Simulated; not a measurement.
# Zr3In2, HSE06: a self-consistent calculation at fixed positions

Program: an electronic-structure code (development build), plane waves with its own PAW datasets. The cell is a known structure type with other elements put in, at an estimated volume. It was generated, and needn't be a real material.

## Input

Lengths are in Å, energies in eV and positions fractional. Keys for the starting density, mixing and convergence are left out.

```yaml
crystal:
  lattice:
    - [7.854429, 0.0, 0.0]
    - [0.0, 6.515379, 0.0]
    - [0.0, 0.0, 5.296244]
  atoms:
    - { symbol: Zr, position: [0.5, 0.0, 0.0] }
    - { symbol: In, position: [0.5, 0.5, 0.5] }
    - { symbol: Zr, position: [0.0, 0.0, 0.5] }
    - { symbol: In, position: [0.5, 0.0, 0.5] }
    - { symbol: Zr, position: [0.0, 0.0, 0.0] }
kpoints:
  mp_grid: { grid: [2, 2, 2], shift: [0, 0, 0] }
magnetization:
  spin_polarized: false
scf:
  occupations: { method: fermi_dirac }
hamiltonian:
  pseudopotentials: { kind: paw }
  xc: hse06
basis:
  ecutwfc: 420
```

## Result

The hybrid ran on the mesh above. Its free energy and density were then corrected to a 3×3×4 mesh, by adding the change that a PBE run showed between the two meshes.

- Free energy: -23751.2003 eV per cell, -4750.2401 eV per atom (its zero depends on the PAW datasets)
- Valence electrons: 62
- k-points at the start of the run: 8
- Spin: not polarised

Electrons near each atom are the smooth valence density's integral over a sphere (radii in Å: Zr 1.40, In 1.40). The spheres may overlap, only waves up to 11 Å⁻¹ are summed, and the values aren't ionic charges.

| Atom | Electrons |
|---|---|
| Zr 1 | 9.80 |
| In 2 | 11.19 |
| Zr 3 | 10.04 |
| In 4 | 11.62 |
| Zr 5 | 10.02 |

Long-wave Fourier components of the smooth valence density, as its integral over the cell times exp(-iG·r), in electrons:

| h k l | d, Å | Re | Im |
|---|---|---|---|
| 1 0 0 | 7.854 | -13.0 | 0.00 |
| 0 1 0 | 6.515 | 30.2 | 0.00 |
| 0 0 1 | 5.296 | -12.1 | 0.00 |
| 1 1 0 | 5.015 | 8.99 | 0.00 |
| 1 -1 0 | 5.015 | 8.99 | 0.00 |
| 1 0 1 | 4.391 | 11.6 | 0.00 |
| 1 0 -1 | 4.391 | 11.6 | 0.00 |
| 0 1 1 | 4.110 | 7.58 | 0.00 |
| 0 1 -1 | 4.110 | 7.58 | 0.00 |
| 2 0 0 | 3.927 | 40.8 | 0.00 |
| 1 1 1 | 3.641 | -6.88 | 0.00 |
| 1 1 -1 | 3.641 | -6.88 | 0.00 |
| 1 -1 1 | 3.641 | -6.88 | 0.00 |
| 1 -1 -1 | 3.641 | -6.88 | 0.00 |

This state isn't known to be the ground state.
